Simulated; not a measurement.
# I4Bi4, PBE: a self-consistent calculation at fixed positions

Program: an electronic-structure code (development build), plane waves with its own PAW datasets. The cell is strained, with displaced atoms. It was generated, and needn't be a real material. It carries a charge of +2 e.

## Input

Lengths are in Å, energies in eV and positions fractional. Keys for the starting density, mixing and convergence are left out.

```yaml
crystal:
  lattice:
    - [-0.052734, 4.4427, -0.004569]
    - [6.925308, -2.306974, -0.076781]
    - [3.198002, -0.028028, -10.048734]
  atoms:
    - { symbol: I, position: [0.824469, 0.708356, 0.614121] }
    - { symbol: I, position: [0.125769, 0.283375, 0.391936] }
    - { symbol: Bi, position: [0.1972, 0.396066, 0.71844] }
    - { symbol: Bi, position: [0.776767, 0.60327, 0.283513] }
    - { symbol: Bi, position: [0.832805, 0.65658, 0.991628] }
    - { symbol: Bi, position: [0.125525, 0.348657, 0.01176] }
    - { symbol: I, position: [0.529024, 0.078445, 0.788364] }
    - { symbol: I, position: [0.447386, 0.920908, 0.22085] }
kpoints:
  mp_grid: { grid: [4, 3, 2], shift: [0.0, 0.0, 0.5] }
magnetization:
  spin_polarized: false
scf:
  occupations: { method: fermi_dirac }
  lower_state_search: "off"
hamiltonian:
  pseudopotentials: { kind: paw }
  xc: pbe
total_charge: 2
basis:
  ecutwfc: 420
```

## Result

- Free energy: -79654.2153 eV per cell, -9956.7769 eV per atom (its zero depends on the PAW datasets)
- Energy extrapolated to zero smearing: -79654.1496 eV per cell
- Valence electrons: 126
- k-points at the start of the run: 12
- Spin: not polarised

Electrons near each atom are the smooth valence density's integral over a sphere (radii in Å: I 1.40, Bi 1.40). The spheres may overlap, only waves up to 11 Å⁻¹ are summed, and the values aren't ionic charges.

| Atom | Electrons |
|---|---|
| I 1 | 14.97 |
| I 2 | 14.95 |
| Bi 3 | 12.60 |
| Bi 4 | 12.59 |
| Bi 5 | 12.70 |
| Bi 6 | 12.69 |
| I 7 | 14.98 |
| I 8 | 14.97 |

Long-wave Fourier components of the smooth valence density, as the integral over the cell of the density times exp(-iG·r), in electrons:

| h k l | d, Å | Re | Im |
|---|---|---|---|
| 0 0 1 | 10.011 | 4.30 | 0.01 |
| 0 1 0 | 6.549 | -15.2 | 0.06 |
| 0 1 1 | 6.494 | 9.40 | -0.26 |
| 0 0 2 | 5.006 | -18.3 | 1.04 |
| 0 1 -1 | 4.829 | -7.16 | 0.74 |
| 0 1 2 | 4.764 | 4.38 | 1.06 |
| 1 -1 0 | 4.237 | 6.18 | 1.96 |
| 1 0 0 | 4.176 | 7.60 | 2.54 |
| 1 -1 -1 | 4.049 | -13.6 | -2.53 |
| 1 0 1 | 4.003 | -5.93 | -1.09 |
| 1 -1 1 | 3.770 | -11.3 | -0.42 |
| 1 0 -1 | 3.721 | -3.69 | 0.51 |
| 0 1 -2 | 3.484 | -36.1 | -2.59 |
| 0 2 1 | 3.449 | 19.8 | 0.46 |

This state isn't known to be the ground state.
